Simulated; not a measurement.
# O5K4B2Li2, r2SCAN: a self-consistent calculation at fixed positions

Program: an electronic-structure code (development build), plane waves with its own PAW datasets. The cell is a crystal's, with a point defect. It was generated, and needn't be a real material.

## Input

Lengths are in Å, energies in eV and positions fractional. Keys for the starting density, mixing and convergence are left out.

```yaml
crystal:
  lattice:
    - [4.691682, 3.195368, 0.066064]
    - [4.460051, -2.861653, 0.059326]
    - [1.56912, 0.053009, -7.386131]
  atoms:
    - { symbol: O, position: [0.919044, 0.578715, 0.924725] }
    - { symbol: O, position: [0.437296, 0.077072, 0.106593] }
    - { symbol: K, position: [0.966918, 0.012232, 0.001345] }
    - { symbol: B, position: [0.504288, 0.208955, 0.221821] }
    - { symbol: B, position: [0.786121, 0.510049, 0.783547] }
    - { symbol: Li, position: [0.506837, 0.782671, 0.027588] }
    - { symbol: Li, position: [0.257182, 0.493338, 0.966074] }
    - { symbol: K, position: [0.491416, 0.125154, 0.695583] }
    - { symbol: K, position: [0.868119, 0.510268, 0.297723] }
    - { symbol: O, position: [0.365575, 0.502336, 0.19402] }
    - { symbol: O, position: [0.683503, 0.014497, 0.34339] }
    - { symbol: O, position: [0.923558, 0.325372, 0.636663] }
    - { symbol: K, position: [0.129627, 0.840065, 0.515912] }
kpoints:
  mp_grid: { grid: [4, 4, 3], shift: [0.5, 0.5, 0.0] }
magnetization:
  spin_polarized: false
scf:
  occupations: { method: methfessel_paxton, width: 0.0102 }
  lower_state_search: "off"
hamiltonian:
  pseudopotentials: { kind: paw }
  xc: r2scan
basis:
  ecutwfc: 500
```

## Result

- Free energy: -9745.4605 eV per cell, -749.6508 eV per atom (its zero depends on the PAW datasets)
- Energy extrapolated to zero smearing: -9745.4605 eV per cell
- Valence electrons: 78
- k-points at the start of the run: 24
- Spin: not polarised

Electrons near each atom are the smooth valence density's integral over a sphere (radii in Å: O 0.95, K 1.40, B 1.15, Li 1.40). The spheres may overlap, only waves up to 11 Å⁻¹ are summed, and the values aren't ionic charges.

| Atom | Electrons |
|---|---|
| O 1 | 5.73 |
| O 2 | 5.92 |
| K 3 | 7.90 |
| B 4 | 4.81 |
| B 5 | 3.26 |
| Li 6 | 4.00 |
| Li 7 | 3.46 |
| K 8 | 7.86 |
| K 9 | 7.89 |
| O 10 | 5.82 |
| O 11 | 5.77 |
| O 12 | 5.70 |
| K 13 | 7.83 |

Long-wave Fourier components of the smooth valence density, as its integral over the cell times exp(-iG·r), in electrons:

| h k l | d, Å | Re | Im |
|---|---|---|---|
| 0 0 1 | 7.407 | 6.00 | -6.17 |
| 1 0 0 | 5.190 | 3.81 | 5.33 |
| 0 1 0 | 4.849 | 2.45 | -3.96 |
| 1 0 1 | 4.493 | -2.65 | 4.50 |
| 1 1 0 | 4.480 | -7.06 | 5.99 |
| 0 1 1 | 4.269 | 0.85 | 2.50 |
| 1 1 1 | 4.212 | 2.25 | 1.38 |
| 1 0 -1 | 4.043 | -2.70 | -8.53 |
| 0 1 -1 | 3.874 | -5.57 | -0.17 |
| 0 0 2 | 3.704 | 0.58 | -5.81 |
| 1 1 -1 | 3.541 | -10.5 | 2.11 |
| 1 0 2 | 3.188 | 2.28 | 2.50 |
| 1 1 2 | 3.173 | 8.70 | -4.83 |
| 0 1 2 | 3.106 | 0.48 | 5.00 |

This state isn't known to be the ground state.
